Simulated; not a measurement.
# Co2Se2, a composed functional: a self-consistent calculation at fixed positions

Program: an electronic-structure code (development build), plane waves with its own PAW datasets. The cell is a known structure type with other elements put in, then strained and with its atoms displaced. It was generated, and needn't be a real material.

## Input

Lengths are in Å, energies in eV and positions fractional. Keys for the starting density, mixing and convergence are left out.

```yaml
crystal:
  lattice:
    - [3.80628, -0.016763, -0.007664]
    - [-1.917657, 3.313976, -0.002086]
    - [-0.012512, -0.011157, 6.226019]
  atoms:
    - { symbol: Co, position: [0.396388, 0.688631, 0.017022] }
    - { symbol: Co, position: [0.630113, 0.323389, 0.53995] }
    - { symbol: Se, position: [0.390119, 0.697029, 0.391715] }
    - { symbol: Se, position: [0.675084, 0.33702, 0.916025] }
kpoints:
  mp_grid: { grid: [6, 5, 3], shift: [0.0, 0.0, 0.0] }
magnetization:
  spin_polarized: false
scf:
  occupations: { method: fermi_dirac }
  lower_state_search: "off"
hamiltonian:
  pseudopotentials: { kind: paw }
  xc: { exchange: r2scan, correlation: pbe }
basis:
  ecutwfc: 500
```

## Result

- Free energy: -21216.4479 eV per cell, -5304.1120 eV per atom (its zero depends on the PAW datasets)
- Energy extrapolated to zero smearing: -21216.3639 eV per cell
- Valence electrons: 66
- k-points at the start of the run: 46
- Spin: not polarised

Electrons near each atom are the smooth valence density's integral over a sphere (radii in Å: Co 1.39, Se 1.40). The spheres may overlap, only waves up to 11 Å⁻¹ are summed, and the values aren't ionic charges.

| Atom | Electrons |
|---|---|
| Co 1 | 16.89 |
| Co 2 | 16.67 |
| Se 3 | 15.23 |
| Se 4 | 15.40 |

Long-wave Fourier components of the smooth valence density, as the integral over the cell of the density times exp(-iG·r), in electrons:

| h k l | d, Å | Re | Im |
|---|---|---|---|
| 0 0 1 | 6.226 | 1.66 | 0.39 |
| 1 -1 0 | 3.311 | -18.1 | 1.35 |
| 0 1 0 | 3.305 | -20.5 | 1.44 |
| 1 0 0 | 3.286 | -33.5 | 4.55 |
| 0 0 2 | 3.113 | 31.6 | 11.7 |
| 1 -1 -1 | 2.925 | -16.0 | 8.78 |
| 0 1 -1 | 2.924 | -16.3 | 7.97 |
| 1 -1 1 | 2.921 | 14.1 | 6.37 |
| 0 1 1 | 2.915 | 13.5 | 5.03 |
| 1 0 -1 | 2.913 | 12.7 | -4.42 |
| 1 0 1 | 2.900 | -11.4 | -1.06 |
| 0 1 -2 | 2.270 | -6.85 | 2.95 |
| 1 -1 -2 | 2.270 | -4.75 | 3.95 |
| 1 -1 2 | 2.266 | -12.9 | -5.28 |

This state isn't known to be the ground state. Spin polarisation was switched off, and a magnetic state may lie much lower.
